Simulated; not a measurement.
# RbHg, PBE: a self-consistent calculation at fixed positions

Program: an electronic-structure code (development build), plane waves with its own PAW datasets. The cell is a known structure type with other elements put in, at an estimated volume. It was generated, and needn't be a real material.

## Input

Lengths are in Å, energies in eV and positions fractional. Keys for the starting density, mixing and convergence are left out.

```yaml
crystal:
  lattice:
    - [4.23426, 0.0, 0.0]
    - [0.0, 4.23426, 0.0]
    - [0.0, 0.0, 4.23426]
  atoms:
    - { symbol: Rb, position: [0.5, 0.5, 0.5] }
    - { symbol: Hg, position: [0.0, 0.0, 0.0] }
kpoints:
  mp_grid: { grid: [4, 4, 4], shift: [0.0, 0.0, 0.0] }
magnetization:
  spin_polarized: false
scf:
  occupations: { method: fermi_dirac }
  lower_state_search: "off"
hamiltonian:
  pseudopotentials: { kind: paw }
  xc: pbe
basis:
  ecutwfc: 420
```

## Result

- Free energy: -17081.2046 eV per cell, -8540.6023 eV per atom (its zero depends on the PAW datasets)
- Energy extrapolated to zero smearing: -17081.1871 eV per cell
- Valence electrons: 29
- k-points at the start of the run: 10
- Spin: not polarised

Electrons near each atom are the smooth valence density's integral over a sphere (radii in Å: Rb 1.40, Hg 1.40). The spheres may overlap, only waves up to 11 Å⁻¹ are summed, and the values aren't ionic charges.

| Atom | Electrons |
|---|---|
| Rb 1 | 7.47 |
| Hg 2 | 18.52 |

Long-wave Fourier components of the smooth valence density, as the integral over the cell of the density times exp(-iG·r), in electrons:

| h k l | d, Å | Re | Im |
|---|---|---|---|
| 0 0 1 | 4.234 | 9.81 | 0.00 |
| 0 1 0 | 4.234 | 9.81 | 0.00 |
| 1 0 0 | 4.234 | 9.81 | 0.00 |
| 0 1 1 | 2.994 | 16.6 | 0.00 |
| 0 1 -1 | 2.994 | 16.6 | 0.00 |
| 1 0 1 | 2.994 | 16.6 | 0.00 |
| 1 0 -1 | 2.994 | 16.6 | 0.00 |
| 1 1 0 | 2.994 | 16.6 | 0.00 |
| 1 -1 0 | 2.994 | 16.6 | 0.00 |
| 1 1 1 | 2.445 | 7.15 | 0.00 |
| 1 1 -1 | 2.445 | 7.15 | 0.00 |
| 1 -1 1 | 2.445 | 7.15 | 0.00 |
| 1 -1 -1 | 2.445 | 7.15 | 0.00 |
| 0 0 2 | 2.117 | 10.7 | 0.00 |

This state isn't known to be the ground state.
